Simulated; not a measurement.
# Zr4O12Ba4, PBE +U: a self-consistent calculation at fixed positions

Program: an electronic-structure code (development build), plane waves with its own PAW datasets. The cell is a crystal's, with a point defect. It was generated, and needn't be a real material.

## Input

Lengths are in Å, energies in eV and positions fractional. Keys for the starting density, mixing and convergence are left out.

```yaml
crystal:
  lattice:
    - [4.19694794, 4.19694794, 0.0]
    - [-4.19694794, 4.19694794, 0.0]
    - [0.0, 0.0, 8.39389589]
  atoms:
    - { symbol: Zr, position: [0.0, 0.0, 0.0] }
    - { symbol: Zr, position: [0.0, 0.0, 0.5] }
    - { symbol: Zr, position: [0.5, 0.5, 0.012254896] }
    - { symbol: Zr, position: [0.5, 0.5, 0.487745104] }
    - { symbol: O, position: [0.25, 0.75, 0.0] }
    - { symbol: O, position: [0.25, 0.75, 0.5] }
    - { symbol: O, position: [0.75, 0.25, 0.0] }
    - { symbol: O, position: [0.75, 0.25, 0.5] }
    - { symbol: O, position: [0.25, 0.25, 0.0] }
    - { symbol: O, position: [0.25, 0.25, 0.5] }
    - { symbol: O, position: [0.75, 0.75, 0.0] }
    - { symbol: O, position: [0.75, 0.75, 0.5] }
    - { symbol: O, position: [0.0, 0.0, 0.25] }
    - { symbol: O, position: [0.0, 0.0, 0.75] }
    - { symbol: O, position: [0.5, 0.5, 0.25] }
    - { symbol: O, position: [0.5, 0.5, 0.75], spin: 1.0 }
    - { symbol: Ba, position: [0.5, 0.0, 0.25] }
    - { symbol: Ba, position: [0.5, 0.0, 0.75] }
    - { symbol: Ba, position: [0.0, 0.5, 0.25] }
    - { symbol: Ba, position: [0.0, 0.5, 0.75] }
kpoints:
  mp_grid: { grid: [3, 3, 2], shift: [0.0, 0.0, 0.5] }
magnetization:
  spin_polarized: true
scf:
  occupations: { method: gaussian, width: 0.0213 }
hamiltonian:
  pseudopotentials: { kind: paw }
  xc: pbe
  hubbard:
    projectors: all-electron-ortho-atomic
    sites: [{ species: O, l: p, u_eff: 7.18 }]
basis:
  ecutwfc: 420
total_charge: 1
```

## Result

- Free energy: -47357.8410 eV per cell, -2367.8920 eV per atom (its zero depends on the PAW datasets)
- Energy extrapolated to zero smearing: -47357.8410 eV per cell
- Valence electrons: 159
- k-points at the start of the run: 9 (the crystal's symmetry wasn't imposed)
- Spin: collinear
- Total spin moment of the cell: about 1.0 μB

Electrons near each atom are the smooth valence density's integral over a sphere (radii in Å: Zr 1.40, O 0.95, Ba 1.40). The spheres may overlap, only waves up to 11 Å⁻¹ are summed, and the values aren't ionic charges. The spin moments are the program's own, from other spheres that don't overlap.

| Atom | Electrons | Spin moment, μB |
|---|---|---|
| Zr 1 | 10.22 | 0.00 |
| Zr 2 | 10.22 | 0.00 |
| Zr 3 | 10.28 | -0.01 |
| Zr 4 | 10.28 | -0.01 |
| O 5 | 5.81 | 0.00 |
| O 6 | 5.81 | 0.00 |
| O 7 | 5.81 | 0.00 |
| O 8 | 5.81 | 0.00 |
| O 9 | 5.81 | 0.02 |
| O 10 | 5.81 | 0.02 |
| O 11 | 5.81 | 0.02 |
| O 12 | 5.81 | 0.02 |
| O 13 | 5.81 | 0.00 |
| O 14 | 5.81 | 0.00 |
| O 15 | 5.88 | 0.00 |
| O 16 | 5.54 | 0.82 |
| Ba 17 | 7.34 | 0.00 |
| Ba 18 | 7.33 | 0.00 |
| Ba 19 | 7.34 | 0.00 |
| Ba 20 | 7.33 | 0.00 |

Long-wave Fourier components of the smooth valence density, as its integral over the cell times exp(-iG·r), in electrons:

| h k l | d, Å | Re | Im |
|---|---|---|---|
| 0 0 1 | 8.394 | 0.00 | -1.79 |
| 0 1 0 | 5.935 | 0.32 | 0.00 |
| 1 0 0 | 5.935 | 0.32 | 0.00 |
| 0 1 1 | 4.846 | 0.00 | 1.56 |
| 0 1 -1 | 4.846 | 0.00 | -1.56 |
| 1 0 1 | 4.846 | 0.00 | 1.56 |
| 1 0 -1 | 4.846 | 0.00 | -1.56 |
| 0 0 2 | 4.197 | 31.0 | 0.00 |
| 1 1 0 | 4.197 | 30.5 | 0.00 |
| 1 -1 0 | 4.197 | 30.3 | 0.00 |
| 1 1 1 | 3.754 | 0.00 | -1.26 |
| 1 1 -1 | 3.754 | 0.00 | 1.26 |
| 1 -1 1 | 3.754 | 0.00 | -1.39 |
| 1 -1 -1 | 3.754 | 0.00 | 1.39 |

This state isn't known to be the ground state.
